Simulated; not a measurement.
# SbSe4Na3, PBE: a self-consistent calculation at fixed positions

Program: an electronic-structure code (development build), plane waves with its own PAW datasets. The cell is strained, with displaced atoms. It was generated, and needn't be a real material.

## Input

Lengths are in Å, energies in eV and positions fractional. Keys for the starting density, mixing and convergence are left out.

```yaml
crystal:
  lattice:
    - [-3.920212, 3.696651, 3.718359]
    - [3.941054, -3.778926, 3.821475]
    - [3.654059, 3.512773, -3.800634]
  atoms:
    - { symbol: Sb, position: [0.024719, 0.017929, 0.016673] }
    - { symbol: Se, position: [0.375371, 0.384445, 0.3619] }
    - { symbol: Se, position: [0.583546, 0.991435, 0.991825] }
    - { symbol: Se, position: [0.988534, 0.988064, 0.635177] }
    - { symbol: Se, position: [0.029328, 0.656011, 0.023623] }
    - { symbol: Na, position: [0.026891, 0.524421, 0.514109] }
    - { symbol: Na, position: [0.547651, 0.043302, 0.519313] }
    - { symbol: Na, position: [0.449204, 0.453894, 0.991273] }
kpoints:
  mp_grid: { grid: [4, 4, 4], shift: [0.0, 0.0, 0.5] }
magnetization:
  spin_polarized: false
scf:
  occupations: { method: fermi_dirac }
  lower_state_search: "off"
hamiltonian:
  pseudopotentials: { kind: paw }
  xc: pbe
basis:
  ecutwfc: 420
```

## Result

- Free energy: -32824.3401 eV per cell, -4103.0425 eV per atom (its zero depends on the PAW datasets)
- Energy extrapolated to zero smearing: -32824.3399 eV per cell
- Valence electrons: 106
- k-points at the start of the run: 32
- Spin: not polarised

Electrons near each atom are the smooth valence density's integral over a sphere (radii in Å: Sb 1.40, Se 1.40, Na 1.40). The spheres may overlap, only waves up to 11 Å⁻¹ are summed, and the values aren't ionic charges.

| Atom | Electrons |
|---|---|
| Sb 1 | 13.51 |
| Se 2 | 15.27 |
| Se 3 | 14.91 |
| Se 4 | 15.24 |
| Se 5 | 15.06 |
| Na 6 | 8.21 |
| Na 7 | 8.23 |
| Na 8 | 8.25 |

Long-wave Fourier components of the smooth valence density, as the integral over the cell of the density times exp(-iG·r), in electrons:

| h k l | d, Å | Re | Im |
|---|---|---|---|
| 1 -1 0 | 5.416 | 10.7 | -1.52 |
| 0 1 0 | 5.357 | 14.1 | -0.36 |
| 1 0 -1 | 5.334 | 12.2 | -8.63 |
| 0 1 -1 | 5.263 | 14.6 | -4.04 |
| 1 0 0 | 5.148 | 10.3 | -7.69 |
| 0 0 1 | 5.041 | 13.6 | -0.69 |
| 1 -1 -1 | 3.790 | -2.23 | -1.40 |
| 1 1 -1 | 3.769 | -4.22 | -3.81 |
| 1 -1 1 | 3.597 | -4.35 | -4.41 |
| 1 -2 0 | 3.160 | -6.32 | 25.7 |
| 2 -1 -1 | 3.125 | 3.52 | -29.4 |
| 0 2 -1 | 3.123 | -4.96 | -19.5 |
| 1 -2 1 | 3.083 | -3.34 | 29.9 |
| 2 0 -1 | 3.066 | 3.17 | -22.2 |

This state isn't known to be the ground state.
